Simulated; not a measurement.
# NpTe, a composed functional: a self-consistent calculation at fixed positions

Program: an electronic-structure code (development build), plane waves with its own PAW datasets. The cell is a known structure type with other elements put in, at an estimated volume. It was generated, and needn't be a real material.

## Input

Lengths are in Å, energies in eV and positions fractional. Keys for the starting density, mixing and convergence are left out.

```yaml
crystal:
  lattice:
    - [0.0, 3.083289, 3.083289]
    - [3.083289, 0.0, 3.083289]
    - [3.083289, 3.083289, 0.0]
  atoms:
    - { symbol: Np, position: [0.0, 0.0, 0.0] }
    - { symbol: Te, position: [0.5, 0.5, 0.5] }
kpoints:
  mp_grid: { grid: [3, 3, 3], shift: [0, 0, 0] }
magnetization:
  spin_polarized: false
scf:
  occupations: { method: fermi_dirac }
hamiltonian:
  pseudopotentials: { kind: paw }
  xc:
    exchange: pbe
    correlation: pbe
    exx: { coeff: 0.344, omega: 0.313 }
basis:
  ecutwfc: 420
```

## Result

The hybrid ran on the mesh above. Its free energy and density were then corrected to a 5×5×5 mesh, by adding the change that a PBE run showed between the two meshes.

- Free energy: -21548.7943 eV per cell, -10774.3972 eV per atom (its zero depends on the PAW datasets)
- Valence electrons: 31
- Spin: not polarised

Electrons near each atom are the smooth valence density's integral over a sphere (radii in Å: Np 1.40, Te 1.40). The spheres may overlap, only waves up to 11 Å⁻¹ are summed, and the values aren't ionic charges.

| Atom | Electrons |
|---|---|
| Np 1 | 12.04 |
| Te 2 | 14.35 |

Long-wave Fourier components of the smooth valence density, as the integral over the cell of the density times exp(-iG·r), in electrons:

| h k l | d, Å | Re | Im |
|---|---|---|---|
| 0 0 1 | 3.560 | -2.73 | 0.00 |
| 0 1 0 | 3.560 | -2.73 | 0.00 |
| 1 0 0 | 3.560 | -2.73 | 0.00 |
| 1 1 1 | 3.560 | -2.73 | 0.00 |
| 0 1 1 | 3.083 | 16.3 | 0.00 |
| 1 0 1 | 3.083 | 16.4 | 0.00 |
| 1 1 0 | 3.083 | 16.4 | 0.00 |
| 0 1 -1 | 2.180 | 10.3 | 0.00 |
| 1 0 -1 | 2.180 | 10.3 | 0.00 |
| 1 1 2 | 2.180 | 10.3 | 0.00 |
| 1 2 1 | 2.180 | 10.3 | 0.00 |
| 1 -1 0 | 2.180 | 10.3 | 0.00 |
| 2 1 1 | 2.180 | 10.5 | 0.00 |
| 0 1 2 | 1.859 | -2.93 | 0.00 |

A later search on this cell and these settings reached a lower state, so the state above isn't the ground state.
